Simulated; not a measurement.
# As2Zn2CuO8, PBE: a self-consistent calculation at fixed positions

Program: an electronic-structure code (development build), plane waves with its own PAW datasets. The cell is strained, with displaced atoms. It was generated, and needn't be a real material.

## Input

Lengths are in Å, energies in eV and positions fractional. Keys for the starting density, mixing and convergence are left out.

```yaml
crystal:
  lattice:
    - [4.81751, 0.070114, -0.008193]
    - [0.452235, 6.645097, -0.087269]
    - [-1.918173, -1.793119, 4.528069]
  atoms:
    - { symbol: As, position: [0.859635, 0.283937, 0.15432] }
    - { symbol: As, position: [0.137084, 0.715068, 0.883021] }
    - { symbol: Zn, position: [0.223777, 0.184655, 0.735371] }
    - { symbol: Zn, position: [0.754042, 0.811872, 0.263204] }
    - { symbol: Cu, position: [0.523574, 0.504706, 0.484527] }
    - { symbol: O, position: [0.604547, 0.145297, 0.813847] }
    - { symbol: O, position: [0.349549, 0.852909, 0.208776] }
    - { symbol: O, position: [0.180972, 0.331515, 0.131936] }
    - { symbol: O, position: [0.824526, 0.664145, 0.87319] }
    - { symbol: O, position: [0.73483, 0.497758, 0.304152] }
    - { symbol: O, position: [0.259155, 0.482936, 0.706513] }
    - { symbol: O, position: [0.93074, 0.121916, 0.391453] }
    - { symbol: O, position: [0.085497, 0.851543, 0.65349] }
kpoints:
  mp_grid: { grid: [4, 3, 4], shift: [0.0, 0.0, 0.5] }
magnetization:
  spin_polarized: false
scf:
  occupations: { method: fermi_dirac }
  lower_state_search: "off"
hamiltonian:
  pseudopotentials: { kind: paw }
  xc: pbe
basis:
  ecutwfc: 420
```

## Result

- Free energy: -27506.1461 eV per cell, -2115.8574 eV per atom (its zero depends on the PAW datasets)
- Energy extrapolated to zero smearing: -27506.0833 eV per cell
- Valence electrons: 121
- k-points at the start of the run: 24
- Spin: not polarised

Electrons near each atom are the smooth valence density's integral over a sphere (radii in Å: As 1.40, Zn 1.40, Cu 1.40, O 0.95). The spheres may overlap, only waves up to 11 Å⁻¹ are summed, and the values aren't ionic charges.

| Atom | Electrons |
|---|---|
| As 1 | 17.15 |
| As 2 | 18.07 |
| Zn 3 | 12.64 |
| Zn 4 | 11.77 |
| Cu 5 | 19.75 |
| O 6 | 5.85 |
| O 7 | 5.94 |
| O 8 | 5.85 |
| O 9 | 6.02 |
| O 10 | 6.21 |
| O 11 | 5.87 |
| O 12 | 5.79 |
| O 13 | 5.82 |

Long-wave Fourier components of the smooth valence density, as its integral over the cell times exp(-iG·r), in electrons:

| h k l | d, Å | Re | Im |
|---|---|---|---|
| 0 1 0 | 6.153 | -17.3 | 0.49 |
| 0 1 -1 | 4.534 | 12.5 | -0.37 |
| 0 0 1 | 4.501 | -2.24 | -2.56 |
| 1 0 0 | 4.460 | 6.74 | 1.02 |
| 1 0 -1 | 3.993 | -11.8 | -5.96 |
| 1 1 -1 | 3.864 | 7.58 | 9.15 |
| 1 -1 0 | 3.734 | 12.8 | -2.91 |
| 1 1 0 | 3.500 | 13.5 | -3.20 |
| 0 2 -1 | 3.150 | -56.8 | 0.66 |
| 0 1 1 | 3.118 | 6.07 | 3.29 |
| 0 2 0 | 3.076 | -14.4 | -0.46 |
| 1 -1 -1 | 2.998 | -43.9 | -0.44 |
| 1 2 -1 | 2.839 | 19.5 | -3.01 |
| 1 -1 1 | 2.764 | -11.9 | -0.18 |

This state isn't known to be the ground state.
